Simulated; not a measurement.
# Y2Cl2Mo2O8, r2SCAN: a self-consistent calculation at fixed positions

Program: an electronic-structure code (development build), plane waves with its own PAW datasets. The cell matches entry 4304780 of the Crystallography Open Database, at 1.031 times its volume per atom.

## Input

Lengths are in Å, energies in eV and positions fractional. Keys for the starting density, mixing and convergence are left out.

```yaml
crystal:
  lattice:
    - [5.147723, 3.640566, 0.0]
    - [5.147723, -3.640566, 0.0]
    - [2.028032, 0.0, -6.579944]
  atoms:
    - { symbol: "Y", position: [0.22105, 0.22105, 0.88962] }
    - { symbol: "Y", position: [0.77895, 0.77895, 0.11038] }
    - { symbol: Cl, position: [0.00979, 0.00979, 0.23778] }
    - { symbol: Cl, position: [0.99021, 0.99021, 0.76222] }
    - { symbol: Mo, position: [0.36315, 0.36315, 0.2692] }
    - { symbol: Mo, position: [0.63685, 0.63685, 0.7308] }
    - { symbol: O, position: [0.2958, 0.2958, 0.5338] }
    - { symbol: O, position: [0.7042, 0.7042, 0.4662] }
    - { symbol: O, position: [0.4583, 0.4583, 0.797] }
    - { symbol: O, position: [0.5417, 0.5417, 0.203] }
    - { symbol: O, position: [0.50958, 0.88778, 0.8468] }
    - { symbol: O, position: [0.11222, 0.49042, 0.1532] }
    - { symbol: O, position: [0.49042, 0.11222, 0.1532] }
    - { symbol: O, position: [0.88778, 0.50958, 0.8468] }
kpoints:
  mp_grid: { grid: [3, 3, 3], shift: [0.0, 0.0, 0.0] }
magnetization:
  spin_polarized: false
scf:
  occupations: { method: tetrahedron }
  lower_state_search: "off"
hamiltonian:
  pseudopotentials: { kind: paw }
  xc: r2scan
basis:
  ecutwfc: 500
```

## Result

- Free energy: -24387.8837 eV per cell, -1741.9917 eV per atom (its zero depends on the PAW datasets)
- Valence electrons: 112
- k-points at the start of the run: 10
- Spin: not polarised

Electrons near each atom are the smooth valence density's integral over a sphere (radii in Å: Y 1.40, Cl 1.28, Mo 1.40, O 0.95). The spheres may overlap, only waves up to 11 Å⁻¹ are summed, and the values aren't ionic charges.

| Atom | Electrons |
|---|---|
| Y 1 | 8.74 |
| Y 2 | 8.74 |
| Cl 3 | 6.27 |
| Cl 4 | 6.27 |
| Mo 5 | 14.26 |
| Mo 6 | 14.26 |
| O 7 | 5.77 |
| O 8 | 5.77 |
| O 9 | 5.77 |
| O 10 | 5.77 |
| O 11 | 5.78 |
| O 12 | 5.78 |
| O 13 | 5.78 |
| O 14 | 5.78 |

Long-wave Fourier components of the smooth valence density, as its integral over the cell times exp(-iG·r), in electrons:

| h k l | d, Å | Re | Im |
|---|---|---|---|
| 0 0 1 | 6.580 | 17.0 | 0.00 |
| 0 1 0 | 5.853 | -16.6 | 0.00 |
| 1 0 0 | 5.853 | -16.6 | 0.00 |
| 1 1 0 | 4.919 | -23.6 | 0.00 |
| 0 1 1 | 4.812 | -5.09 | 0.00 |
| 1 0 1 | 4.812 | -5.09 | 0.00 |
| 1 1 1 | 4.651 | 18.6 | 0.00 |
| 0 1 -1 | 4.036 | 10.3 | 0.00 |
| 1 0 -1 | 4.036 | 10.3 | 0.00 |
| 1 -1 0 | 3.641 | 44.5 | 0.00 |
| 1 1 -1 | 3.479 | -28.2 | 0.00 |
| 0 0 2 | 3.290 | -27.3 | 0.00 |
| 1 1 2 | 3.206 | -5.70 | 0.00 |
| 1 -1 1 | 3.186 | -6.87 | 0.00 |

This state isn't known to be the ground state.
